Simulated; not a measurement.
# La3Li2CoTl3, revPBE +U: a self-consistent calculation at fixed positions

Program: an electronic-structure code (development build), plane waves with its own PAW datasets. The cell is a crystal's, with a point defect. It was generated, and needn't be a real material.

## Input

Lengths are in Å, energies in eV and positions fractional. Keys for the starting density, mixing and convergence are left out.

```yaml
crystal:
  lattice:
    - [7.584825, -0.004203, 0.002204]
    - [-3.796052, 6.566886, -0.005629]
    - [0.001348, -0.003197, 4.629467]
  atoms:
    - { symbol: La, position: [0.41108, 0.017728, 0.031856] }
    - { symbol: La, position: [0.562671, 0.567127, 0.010364] }
    - { symbol: La, position: [0.016566, 0.414242, 0.98701] }
    - { symbol: Li, position: [0.755536, 0.979451, 0.483209] }
    - { symbol: Co, position: [0.228533, 0.258156, 0.51386] }
    - { symbol: Li, position: [0.988648, 0.735097, 0.519934] }
    - { symbol: Tl, position: [0.971051, 0.008876, 0.989207] }
    - { symbol: Tl, position: [0.661354, 0.349404, 0.500989] }
    - { symbol: Tl, position: [0.321564, 0.648592, 0.493366] }
kpoints:
  mp_grid: { grid: [3, 3, 4], shift: [0.5, 0.5, 0.0] }
magnetization:
  spin_polarized: false
scf:
  occupations: { method: fermi_dirac }
  lower_state_search: "off"
hamiltonian:
  pseudopotentials: { kind: paw }
  xc: revpbe
  hubbard:
    projectors: all-electron-ortho-atomic
    sites: [{ species: Co, l: d, u_eff: 2.41 }]
basis:
  ecutwfc: 420
```

## Result

- Free energy: -58674.1588 eV per cell, -6519.3510 eV per atom (its zero depends on the PAW datasets)
- Energy extrapolated to zero smearing: -58674.0006 eV per cell
- Valence electrons: 95
- k-points at the start of the run: 19
- Spin: not polarised

Electrons near each atom are the smooth valence density's integral over a sphere (radii in Å: La 1.40, Li 1.40, Co 1.39, Tl 1.40). The spheres may overlap, only waves up to 11 Å⁻¹ are summed, and the values aren't ionic charges.

| Atom | Electrons |
|---|---|
| La 1 | 8.19 |
| La 2 | 8.25 |
| La 3 | 8.27 |
| Li 4 | 2.68 |
| Co 5 | 16.28 |
| Li 6 | 2.66 |
| Tl 7 | 11.44 |
| Tl 8 | 11.49 |
| Tl 9 | 11.54 |

Eigenvalues of the Hubbard occupation matrices (for one spin):

- Co 5 3d: 0.67 0.71 0.84 0.89 0.90

Long-wave Fourier components of the smooth valence density, as its integral over the cell times exp(-iG·r), in electrons:

| h k l | d, Å | Re | Im |
|---|---|---|---|
| 1 -1 0 | 6.571 | 12.4 | 5.20 |
| 0 1 0 | 6.565 | -7.26 | -15.5 |
| 1 0 0 | 6.564 | -1.64 | -13.7 |
| 0 0 1 | 4.630 | -8.87 | 0.41 |
| 1 -2 0 | 3.793 | 13.5 | 7.64 |
| 2 -1 0 | 3.792 | 20.0 | 1.23 |
| 1 1 0 | 3.789 | 4.87 | -3.66 |
| 1 -1 1 | 3.787 | -2.02 | 1.93 |
| 0 1 -1 | 3.786 | 11.5 | 10.7 |
| 1 0 -1 | 3.784 | 7.87 | 9.39 |
| 1 0 1 | 3.783 | 8.97 | 15.1 |
| 1 -1 -1 | 3.782 | -1.12 | -2.09 |
| 0 1 1 | 3.781 | 14.7 | 9.28 |
| 2 -2 0 | 3.285 | 12.4 | 8.38 |

This state isn't known to be the ground state.
